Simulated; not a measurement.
# K4C4N4S4, PBE: a self-consistent calculation at fixed positions

Program: an electronic-structure code (development build), plane waves with its own PAW datasets. The cell is a crystal's, with a point defect. It was generated, and needn't be a real material.

## Input

Lengths are in Å, energies in eV and positions fractional. Keys for the starting density, mixing and convergence are left out.

```yaml
crystal:
  lattice:
    - [6.851859, 0.006969, -0.023842]
    - [0.007931, 7.772684, 0.007587]
    - [-0.023753, 0.006641, 6.827971]
  atoms:
    - { symbol: K, position: [0.210577, 0.999559, 0.754205] }
    - { symbol: K, position: [0.788992, 0.502805, 0.255628] }
    - { symbol: K, position: [0.789429, 0.997762, 0.254238] }
    - { symbol: K, position: [0.211157, 0.497699, 0.744974] }
    - { symbol: C, position: [0.076816, 0.248406, 0.397676] }
    - { symbol: "N", position: [0.91754, 0.254564, 0.901396] }
    - { symbol: "N", position: [0.083135, 0.752551, 0.106206] }
    - { symbol: "N", position: [0.923898, 0.754562, 0.593335] }
    - { symbol: C, position: [0.206434, 0.2519, 0.272853] }
    - { symbol: C, position: [0.797662, 0.249351, 0.783845] }
    - { symbol: C, position: [0.20484, 0.753878, 0.220734] }
    - { symbol: "N", position: [0.800141, 0.747531, 0.714005] }
    - { symbol: S, position: [0.384481, 0.240619, 0.103131] }
    - { symbol: S, position: [0.613901, 0.249877, 0.604415] }
    - { symbol: S, position: [0.388123, 0.748967, 0.406245] }
    - { symbol: S, position: [0.6132, 0.751206, 0.906824] }
kpoints:
  mp_grid: { grid: [3, 3, 3], shift: [0.5, 0.0, 0.5] }
magnetization:
  spin_polarized: false
scf:
  occupations: { method: fermi_dirac, width: 0.0294 }
  lower_state_search: "off"
hamiltonian:
  pseudopotentials: { kind: paw }
  xc: pbe
basis:
  ecutwfc: 420
```

## Result

- Free energy: -12299.0665 eV per cell, -768.6917 eV per atom (its zero depends on the PAW datasets)
- Energy extrapolated to zero smearing: -12299.0553 eV per cell
- Valence electrons: 96
- k-points at the start of the run: 14
- Spin: not polarised

Electrons near each atom are the smooth valence density's integral over a sphere (radii in Å: K 1.40, C 1.06, N 1.02, S 1.32). The spheres may overlap, only waves up to 11 Å⁻¹ are summed, and the values aren't ionic charges.

| Atom | Electrons |
|---|---|
| K 1 | 7.82 |
| K 2 | 7.82 |
| K 3 | 7.82 |
| K 4 | 7.81 |
| C 5 | 4.19 |
| N 6 | 5.37 |
| N 7 | 5.38 |
| N 8 | 5.29 |
| C 9 | 4.48 |
| C 10 | 4.81 |
| C 11 | 4.79 |
| N 12 | 5.37 |
| S 13 | 5.56 |
| S 14 | 5.46 |
| S 15 | 5.42 |
| S 16 | 5.18 |

Long-wave Fourier components of the smooth valence density, as the integral over the cell of the density times exp(-iG·r), in electrons:

| h k l | d, Å | Re | Im |
|---|---|---|---|
| 0 1 0 | 7.773 | 0.43 | 1.49 |
| 1 0 0 | 6.852 | 11.9 | 1.04 |
| 0 0 1 | 6.828 | -0.03 | 0.81 |
| 1 1 0 | 5.145 | -0.57 | 0.77 |
| 0 1 1 | 5.135 | 0.82 | -1.81 |
| 1 -1 0 | 5.135 | 0.40 | -1.34 |
| 0 1 -1 | 5.125 | 0.36 | -1.23 |
| 1 0 -1 | 4.853 | -2.16 | -1.38 |
| 1 0 1 | 4.820 | 3.02 | -0.39 |
| 1 1 -1 | 4.117 | -0.61 | -0.84 |
| 1 -1 -1 | 4.117 | 0.39 | -0.26 |
| 1 1 1 | 4.101 | -0.21 | -1.84 |
| 1 -1 1 | 4.091 | -0.41 | 0.78 |
| 0 2 0 | 3.886 | -17.1 | 0.34 |

This state isn't known to be the ground state.
